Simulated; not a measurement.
# Co3B2Eu, PBE: a self-consistent calculation at fixed positions

Program: an electronic-structure code (development build), plane waves with its own PAW datasets. The cell is a known structure type with other elements put in, then strained and with its atoms displaced. It was generated, and needn't be a real material.

## Input

Lengths are in Å, energies in eV and positions fractional. Keys for the starting density, mixing and convergence are left out.

```yaml
crystal:
  lattice:
    - [2.611464, 4.481097, -0.007988]
    - [-2.649818, 4.503241, -0.011706]
    - [0.002305, -0.007048, 3.247124]
  atoms:
    - { symbol: Co, position: [0.471758, 0.520501, 0.567362] }
    - { symbol: Co, position: [0.559601, 0.965911, 0.464955] }
    - { symbol: Co, position: [0.000738, 0.496288, 0.475523] }
    - { symbol: B, position: [0.353841, 0.33875, 0.990012] }
    - { symbol: B, position: [0.659465, 0.65453, 0.995759] }
    - { symbol: Eu, position: [0.008516, 0.996252, 0.126197] }
kpoints:
  mp_grid: { grid: [4, 4, 6], shift: [0.5, 0.0, 0.5] }
magnetization:
  spin_polarized: false
scf:
  occupations: { method: fermi_dirac }
  lower_state_search: "off"
hamiltonian:
  pseudopotentials: { kind: paw }
  xc: pbe
basis:
  ecutwfc: 420
```

## Result

- Free energy: -24451.1815 eV per cell, -4075.1969 eV per atom (its zero depends on the PAW datasets)
- Energy extrapolated to zero smearing: -24450.7407 eV per cell
- Valence electrons: 74
- k-points at the start of the run: 48
- Spin: not polarised

Electrons near each atom are the smooth valence density's integral over a sphere (radii in Å: Co 1.39, B 1.15, Eu 1.40). The spheres may overlap, only waves up to 11 Å⁻¹ are summed, and the values aren't ionic charges.

| Atom | Electrons |
|---|---|
| Co 1 | 17.14 |
| Co 2 | 16.89 |
| Co 3 | 16.87 |
| B 4 | 2.74 |
| B 5 | 2.79 |
| Eu 6 | 14.87 |

Long-wave Fourier components of the smooth valence density, as its integral over the cell times exp(-iG·r), in electrons:

| h k l | d, Å | Re | Im |
|---|---|---|---|
| 0 1 0 | 4.557 | -4.50 | 4.98 |
| 1 0 0 | 4.523 | -3.16 | 2.15 |
| 1 1 0 | 4.492 | -3.37 | 2.46 |
| 0 0 1 | 3.247 | -27.4 | -6.70 |
| 0 1 -1 | 2.649 | 15.7 | 8.24 |
| 0 1 1 | 2.640 | 15.8 | -15.1 |
| 1 0 -1 | 2.639 | 12.7 | 7.78 |
| 1 1 -1 | 2.637 | 17.4 | -5.47 |
| 1 0 1 | 2.637 | 15.8 | -12.8 |
| 1 -1 0 | 2.631 | 0.11 | 9.60 |
| 1 1 1 | 2.626 | 17.2 | 0.87 |
| 1 2 0 | 2.612 | -1.35 | 0.71 |
| 2 1 0 | 2.593 | -2.78 | -9.48 |
| 0 2 0 | 2.278 | 36.9 | 2.56 |

This state isn't known to be the ground state.
